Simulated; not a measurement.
# CdSnNa2S4, a composed functional: a self-consistent calculation at fixed positions

Program: an electronic-structure code (development build), plane waves with its own PAW datasets. The cell is strained, with displaced atoms. It was generated, and needn't be a real material.

## Input

Lengths are in Å, energies in eV and positions fractional. Keys for the starting density, mixing and convergence are left out.

```yaml
crystal:
  lattice:
    - [4.633355, 4.628933, -0.063632]
    - [4.618123, -4.613927, -0.057822]
    - [4.693997, 0.010399, -4.691191]
  atoms:
    - { symbol: Cd, position: [0.997219, 0.035406, 0.462621] }
    - { symbol: Sn, position: [0.21789, 0.760677, 0.979729] }
    - { symbol: Na, position: [0.775968, 0.24844, 0.998954] }
    - { symbol: Na, position: [0.52455, 0.462417, 0.563134] }
    - { symbol: S, position: [0.614237, 0.874943, 0.940495] }
    - { symbol: S, position: [0.149628, 0.38495, 0.06932] }
    - { symbol: S, position: [0.300827, 0.062926, 0.562825] }
    - { symbol: S, position: [0.951028, 0.659213, 0.40893] }
kpoints:
  mp_grid: { grid: [2, 2, 3], shift: [0, 0, 0] }
magnetization:
  spin_polarized: false
scf:
  occupations: { method: fermi_dirac }
hamiltonian:
  pseudopotentials: { kind: paw }
  xc:
    exchange: pbe
    correlation: pbe
    exx: { coeff: 0.485, omega: 0.179 }
basis:
  ecutwfc: 420
```

## Result

The hybrid ran on the mesh above. Its free energy and density were then corrected to a 4×4×4 mesh, by adding the change that a PBE run showed between the two meshes.

- Free energy: -20884.5762 eV per cell, -2610.5720 eV per atom (its zero depends on the PAW datasets)
- Valence electrons: 76
- k-points at the start of the run: 8
- Spin: not polarised

Electrons near each atom are the smooth valence density's integral over a sphere (radii in Å: Cd 1.40, Sn 1.40, Na 1.40, S 1.32). The spheres may overlap, only waves up to 11 Å⁻¹ are summed, and the values aren't ionic charges.

| Atom | Electrons |
|---|---|
| Cd 1 | 19.13 |
| Sn 2 | 12.82 |
| Na 3 | 8.16 |
| Na 4 | 8.29 |
| S 5 | 5.36 |
| S 6 | 5.88 |
| S 7 | 5.57 |
| S 8 | 5.60 |

Long-wave Fourier components of the smooth valence density, as the integral over the cell of the density times exp(-iG·r), in electrons:

| h k l | d, Å | Re | Im |
|---|---|---|---|
| 1 0 1 | 5.399 | -8.73 | -14.5 |
| 0 1 1 | 5.383 | -11.7 | 6.45 |
| 1 0 0 | 5.295 | 15.2 | -5.49 |
| 0 1 0 | 5.288 | 11.6 | 0.16 |
| 0 0 1 | 4.629 | -4.71 | -0.43 |
| 1 1 1 | 4.624 | -5.26 | 5.71 |
| 1 -1 0 | 4.621 | 4.64 | -0.26 |
| 1 1 2 | 3.318 | 24.2 | 0.43 |
| 2 0 1 | 3.274 | -33.0 | -12.1 |
| 1 -1 1 | 3.272 | -31.9 | 7.62 |
| 1 -1 -1 | 3.269 | -35.5 | 10.6 |
| 0 2 1 | 3.264 | -37.2 | 13.7 |
| 1 1 0 | 3.227 | 25.5 | -2.08 |
| 1 0 2 | 2.814 | 7.05 | 9.79 |

This state isn't known to be the ground state.
